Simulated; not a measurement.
# Fe2Ga2Er, PBE +U: a self-consistent calculation at fixed positions

Program: an electronic-structure code (development build), plane waves with its own PAW datasets. The cell is a known structure type with other elements put in, at an estimated volume. It was generated, and needn't be a real material.

## Input

Lengths are in Å, energies in eV and positions fractional. Keys for the starting density, mixing and convergence are left out.

```yaml
crystal:
  lattice:
    - [0.0, 3.89237791, 0.0]
    - [3.89237791, 0.0, 0.0]
    - [1.94618945, 1.94618945, -5.15601534]
  atoms:
    - { symbol: Fe, position: [0.75, 0.25, 0.5], spin: 4.0 }
    - { symbol: Fe, position: [0.25, 0.75, 0.5], spin: -4.0 }
    - { symbol: Ga, position: [0.375, 0.375, 0.25] }
    - { symbol: Ga, position: [0.625, 0.625, 0.75] }
    - { symbol: Er, position: [0.0, 0.0, 0.0], spin: 3.0 }
kpoints:
  mp_grid: { grid: [5, 5, 4], shift: [0.0, 0.0, 0.5] }
magnetization:
  spin_polarized: true
scf:
  occupations: { method: cold, width: 0.0168 }
hamiltonian:
  pseudopotentials: { kind: paw }
  xc: pbe
  hubbard:
    projectors: all-electron-ortho-atomic
    sites: [{ species: Er, l: f, u_eff: 4.68 }]
basis:
  ecutwfc: 420
```

## Result

- Free energy: -28614.6638 eV per cell, -5722.9328 eV per atom (its zero depends on the PAW datasets)
- Energy extrapolated to zero smearing: -28614.6638 eV per cell
- Valence electrons: 80
- k-points at the start of the run: 50 (the crystal's symmetry wasn't imposed)
- Spin: collinear
- Total spin moment of the cell: about -0.1 μB

Electrons near each atom are the smooth valence density's integral over a sphere (radii in Å: Fe 1.40, Ga 1.40, Er 1.40). The spheres may overlap, only waves up to 11 Å⁻¹ are summed, and the values aren't ionic charges. The spin moments are the program's own, from other spheres that don't overlap.

| Atom | Electrons | Spin moment, μB |
|---|---|---|
| Fe 1 | 15.90 | -1.69 |
| Fe 2 | 15.90 | -1.69 |
| Ga 3 | 12.67 | 0.04 |
| Ga 4 | 12.67 | 0.04 |
| Er 5 | 19.85 | 3.07 |

Eigenvalues of the Hubbard occupation matrices (spin up; spin down):

- Er 5 4f: 1.00 1.00 1.00 1.00 1.00 1.00 1.00; 0.01 0.02 0.02 1.00 1.00 1.00 1.00

Long-wave Fourier components of the smooth valence density, as its integral over the cell times exp(-iG·r), in electrons:

| h k l | d, Å | Re | Im |
|---|---|---|---|
| 0 0 1 | 5.156 | -9.78 | 0.00 |
| 0 1 1 | 3.642 | 1.89 | 0.00 |
| 1 0 1 | 3.642 | 1.89 | 0.00 |
| 0 1 0 | 3.642 | 1.89 | 0.00 |
| 1 0 0 | 3.642 | 1.89 | 0.00 |
| 1 -1 0 | 2.752 | 9.09 | 0.00 |
| 1 1 1 | 2.752 | 9.09 | 0.00 |
| 0 0 2 | 2.578 | 16.8 | 0.00 |
| 0 1 2 | 2.576 | 24.6 | 0.00 |
| 1 0 2 | 2.576 | 24.6 | 0.00 |
| 0 1 -1 | 2.576 | 24.6 | 0.00 |
| 1 0 -1 | 2.576 | 24.6 | 0.00 |
| 1 1 2 | 2.428 | 32.0 | 0.00 |
| 1 -1 1 | 2.428 | 32.0 | 0.00 |

This state isn't known to be the ground state. An open f shell has many self-consistent states, and a run often ends in a higher one.
